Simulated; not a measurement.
# Si2La2, a composed functional: a self-consistent calculation at fixed positions

Program: an electronic-structure code (development build), plane waves with its own PAW datasets. The cell is a known structure type with other elements put in, at an estimated volume. It was generated, and needn't be a real material.

## Input

Lengths are in Å, energies in eV and positions fractional. Keys for the starting density, mixing and convergence are left out.

```yaml
crystal:
  lattice:
    - [-4.133346, 0.0, 0.0]
    - [0.0, -4.852189, 0.0]
    - [0.0, 2.426094, 5.705815]
  atoms:
    - { symbol: Si, position: [0.75, 0.07, 0.14] }
    - { symbol: Si, position: [0.25, 0.93, 0.86] }
    - { symbol: La, position: [0.75, 0.36, 0.72] }
    - { symbol: La, position: [0.25, 0.64, 0.28] }
kpoints:
  mp_grid: { grid: [4, 4, 3], shift: [0.0, 0.0, 0.5] }
magnetization:
  spin_polarized: false
scf:
  occupations: { method: cold, width: 0.0601 }
  lower_state_search: "off"
hamiltonian:
  pseudopotentials: { kind: paw }
  xc:
    exchange: { pbe: { weight: 1.0, kappa: 0.774, mu: 0.1017 } }
    correlation: pbesol
basis:
  ecutwfc: 420
```

## Result

- Free energy: -13512.4641 eV per cell, -3378.1160 eV per atom (its zero depends on the PAW datasets)
- Energy extrapolated to zero smearing: -13512.4638 eV per cell
- Valence electrons: 30
- k-points at the start of the run: 21
- Spin: not polarised

Electrons near each atom are the smooth valence density's integral over a sphere (radii in Å: Si 1.40, La 1.40). The spheres may overlap, only waves up to 11 Å⁻¹ are summed, and the values aren't ionic charges.

| Atom | Electrons |
|---|---|
| Si 1 | 3.15 |
| Si 2 | 3.15 |
| La 3 | 8.16 |
| La 4 | 8.16 |

Long-wave Fourier components of the smooth valence density, as its integral over the cell times exp(-iG·r), in electrons:

| h k l | d, Å | Re | Im |
|---|---|---|---|
| 0 0 1 | 5.706 | 0.68 | 0.00 |
| 0 1 0 | 4.465 | -4.31 | 0.00 |
| 0 1 -1 | 4.465 | -4.31 | 0.00 |
| 1 0 1 | 3.347 | -6.99 | 0.00 |
| 1 0 -1 | 3.347 | 6.99 | 0.00 |
| 1 1 0 | 3.033 | 7.12 | 0.00 |
| 1 1 -1 | 3.033 | -7.12 | 0.00 |
| 1 -1 0 | 3.033 | -7.12 | 0.00 |
| 1 -1 1 | 3.033 | 7.12 | 0.00 |
| 0 1 1 | 2.994 | 7.31 | 0.00 |
| 0 1 -2 | 2.994 | 7.30 | 0.00 |
| 0 0 2 | 2.853 | -7.23 | 0.00 |
| 0 2 -1 | 2.426 | 5.83 | 0.00 |
| 1 1 1 | 2.425 | 3.21 | 0.00 |

This state isn't known to be the ground state.
